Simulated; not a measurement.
# Co2O4, r2SCAN: a self-consistent calculation at fixed positions

Program: an electronic-structure code (development build), plane waves with its own PAW datasets. The cell is a known structure type with other elements put in, at an estimated volume. It was generated, and needn't be a real material.

## Input

Lengths are in Å, energies in eV and positions fractional. Keys for the starting density, mixing and convergence are left out.

```yaml
crystal:
  lattice:
    - [4.40491886, 0.0, 0.0]
    - [0.0, 4.40491886, 0.0]
    - [0.0, 0.0, 2.8955808]
  atoms:
    - { symbol: Co, position: [0.0, 0.0, 0.0], spin: 5.0 }
    - { symbol: Co, position: [0.5, 0.5, 0.5], spin: -5.0 }
    - { symbol: O, position: [0.304, 0.304, 0.0] }
    - { symbol: O, position: [0.696, 0.696, 0.0] }
    - { symbol: O, position: [0.804, 0.196, 0.5] }
    - { symbol: O, position: [0.196, 0.804, 0.5] }
kpoints:
  mp_grid: { grid: [4, 4, 6], shift: [0.0, 0.0, 0.5] }
magnetization:
  spin_polarized: true
scf:
  occupations: { method: fermi_dirac }
hamiltonian:
  pseudopotentials: { kind: paw }
  xc: r2scan
basis:
  ecutwfc: 500
```

## Result

- Free energy: -12533.4036 eV per cell, -2088.9006 eV per atom (its zero depends on the PAW datasets)
- Energy extrapolated to zero smearing: -12533.3730 eV per cell
- Valence electrons: 58
- k-points at the start of the run: 21
- Spin: collinear
- Total spin moment of the cell: about -2.1 μB

Electrons near each atom are the smooth valence density's integral over a sphere (radii in Å: Co 1.39, O 0.95). The spheres may overlap, only waves up to 11 Å⁻¹ are summed, and the values aren't ionic charges. The spin moments are the program's own, from other spheres that don't overlap.

| Atom | Electrons | Spin moment, μB |
|---|---|---|
| Co 1 | 17.85 | -0.57 |
| Co 2 | 17.85 | -0.57 |
| O 3 | 5.64 | -0.21 |
| O 4 | 5.64 | -0.21 |
| O 5 | 5.64 | -0.21 |
| O 6 | 5.64 | -0.21 |

Long-wave Fourier components of the smooth valence density, as the integral over the cell of the density times exp(-iG·r), in electrons:

| h k l | d, Å | Re | Im |
|---|---|---|---|
| 1 1 0 | 3.115 | 27.0 | 0.00 |
| 1 -1 0 | 3.115 | 27.0 | 0.00 |
| 0 1 1 | 2.420 | 16.9 | 0.00 |
| 0 1 -1 | 2.420 | 16.9 | 0.00 |
| 1 0 1 | 2.420 | 16.9 | 0.00 |
| 1 0 -1 | 2.420 | 16.9 | 0.00 |
| 0 2 0 | 2.203 | 10.1 | 0.00 |
| 2 0 0 | 2.203 | 10.1 | 0.00 |
| 1 1 1 | 2.121 | -11.4 | 0.00 |
| 1 1 -1 | 2.121 | -11.4 | 0.00 |
| 1 -1 1 | 2.121 | 11.4 | 0.00 |
| 1 -1 -1 | 2.121 | 11.4 | 0.00 |
| 1 2 0 | 1.970 | 6.97 | 0.00 |
| 1 -2 0 | 1.970 | -6.97 | 0.00 |

This state isn't known to be the ground state.
